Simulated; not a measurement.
# InSe, a composed functional: a self-consistent calculation at fixed positions

Program: an electronic-structure code (development build), plane waves with its own PAW datasets. The cell is a known structure type with other elements put in, at an estimated volume. It was generated, and needn't be a real material.

## Input

Lengths are in Å, energies in eV and positions fractional. Keys for the starting density, mixing and convergence are left out.

```yaml
crystal:
  lattice:
    - [0.0, 2.827301, 2.827301]
    - [2.827301, 0.0, 2.827301]
    - [2.827301, 2.827301, 0.0]
  atoms:
    - { symbol: In, position: [0.0, 0.0, 0.0] }
    - { symbol: Se, position: [0.5, 0.5, 0.5] }
kpoints:
  mp_grid: { grid: [3, 3, 3], shift: [0, 0, 0] }
magnetization:
  spin_polarized: false
scf:
  occupations: { method: fermi_dirac, width: 0.0671 }
hamiltonian:
  pseudopotentials: { kind: paw }
  xc:
    exchange: pbe
    correlation: pbe
    exx: { coeff: 0.462, omega: 0.32 }
basis:
  ecutwfc: 420
```

## Result

The hybrid ran on the mesh above. Its free energy and density were then corrected to a 6×6×6 mesh, by adding the change that a PBE run showed between the two meshes.

- Free energy: -11077.6460 eV per cell, -5538.8230 eV per atom (its zero depends on the PAW datasets)
- Valence electrons: 29
- k-points at the start of the run: 4
- Spin: not polarised

Electrons near each atom are the smooth valence density's integral over a sphere (radii in Å: In 1.40, Se 1.40). The spheres may overlap, only waves up to 11 Å⁻¹ are summed, and the values aren't ionic charges.

| Atom | Electrons |
|---|---|
| In 1 | 11.41 |
| Se 2 | 15.06 |

Long-wave Fourier components of the smooth valence density, as its integral over the cell times exp(-iG·r), in electrons:

| h k l | d, Å | Re | Im |
|---|---|---|---|
| 0 0 1 | 3.265 | -3.40 | 0.00 |
| 0 1 0 | 3.265 | -3.40 | 0.00 |
| 1 0 0 | 3.265 | -3.40 | 0.00 |
| 1 1 1 | 3.265 | -3.40 | 0.00 |
| 0 1 1 | 2.827 | 17.6 | 0.00 |
| 1 0 1 | 2.827 | 17.6 | 0.00 |
| 1 1 0 | 2.827 | 17.6 | 0.00 |
| 0 1 -1 | 1.999 | 12.5 | 0.00 |
| 1 0 -1 | 1.999 | 12.5 | 0.00 |
| 1 1 2 | 1.999 | 12.5 | 0.00 |
| 1 2 1 | 1.999 | 12.5 | 0.00 |
| 1 -1 0 | 1.999 | 12.5 | 0.00 |
| 2 1 1 | 1.999 | 12.5 | 0.00 |
| 0 1 2 | 1.705 | -2.80 | 0.00 |

This state isn't known to be the ground state.
